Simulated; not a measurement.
# Ir2PrGe2, r2SCAN: a self-consistent calculation at fixed positions

Program: an electronic-structure code (development build), plane waves with its own PAW datasets. The cell is a known structure type with other elements put in, at an estimated volume. It was generated, and needn't be a real material.

## Input

Lengths are in Å, energies in eV and positions fractional. Keys for the starting density, mixing and convergence are left out.

```yaml
crystal:
  lattice:
    - [0.0, 4.226761, 0.0]
    - [4.226761, 0.0, 0.0]
    - [2.11338, 2.11338, -4.968402]
  atoms:
    - { symbol: Ir, position: [0.75, 0.25, 0.5] }
    - { symbol: Ir, position: [0.25, 0.75, 0.5] }
    - { symbol: Pr, position: [0.0, 0.0, 0.0] }
    - { symbol: Ge, position: [0.375, 0.375, 0.25] }
    - { symbol: Ge, position: [0.625, 0.625, 0.75] }
kpoints:
  mp_grid: { grid: [5, 5, 4], shift: [0.5, 0.5, 0.0] }
magnetization:
  spin_polarized: false
scf:
  occupations: { method: fermi_dirac }
  lower_state_search: standard
hamiltonian:
  pseudopotentials: { kind: paw }
  xc: r2scan
basis:
  ecutwfc: 500
```

## Result

- Free energy: -39454.8220 eV per cell, -7890.9644 eV per atom (its zero depends on the PAW datasets)
- Energy extrapolated to zero smearing: -39454.6793 eV per cell
- Valence electrons: 75
- k-points at the start of the run: 33
- Spin: not polarised

Electrons near each atom are the smooth valence density's integral over a sphere (radii in Å: Ir 1.40, Pr 1.40, Ge 1.40). The spheres may overlap, only waves up to 11 Å⁻¹ are summed, and the values aren't ionic charges.

| Atom | Electrons |
|---|---|
| Ir 1 | 16.27 |
| Ir 2 | 16.27 |
| Pr 3 | 10.42 |
| Ge 4 | 13.59 |
| Ge 5 | 13.59 |

Long-wave Fourier components of the smooth valence density, as the integral over the cell of the density times exp(-iG·r), in electrons:

| h k l | d, Å | Re | Im |
|---|---|---|---|
| 0 0 1 | 4.968 | -18.5 | 0.00 |
| 0 1 0 | 3.889 | -7.97 | 0.00 |
| 0 1 1 | 3.889 | -7.97 | 0.00 |
| 1 0 0 | 3.889 | -7.97 | 0.00 |
| 1 0 1 | 3.889 | -7.97 | 0.00 |
| 1 1 1 | 2.989 | 4.83 | 0.00 |
| 1 -1 0 | 2.989 | 4.83 | 0.00 |
| 1 0 2 | 2.607 | 17.0 | 0.00 |
| 0 1 2 | 2.607 | 17.0 | 0.00 |
| 0 1 -1 | 2.607 | 17.0 | 0.00 |
| 1 0 -1 | 2.607 | 17.0 | 0.00 |
| 1 1 0 | 2.561 | 21.0 | 0.00 |
| 1 1 2 | 2.561 | 21.0 | 0.00 |
| 1 -1 1 | 2.561 | 21.0 | 0.00 |

This state isn't known to be the ground state. Spin polarisation was switched off, and a magnetic state may lie much lower.
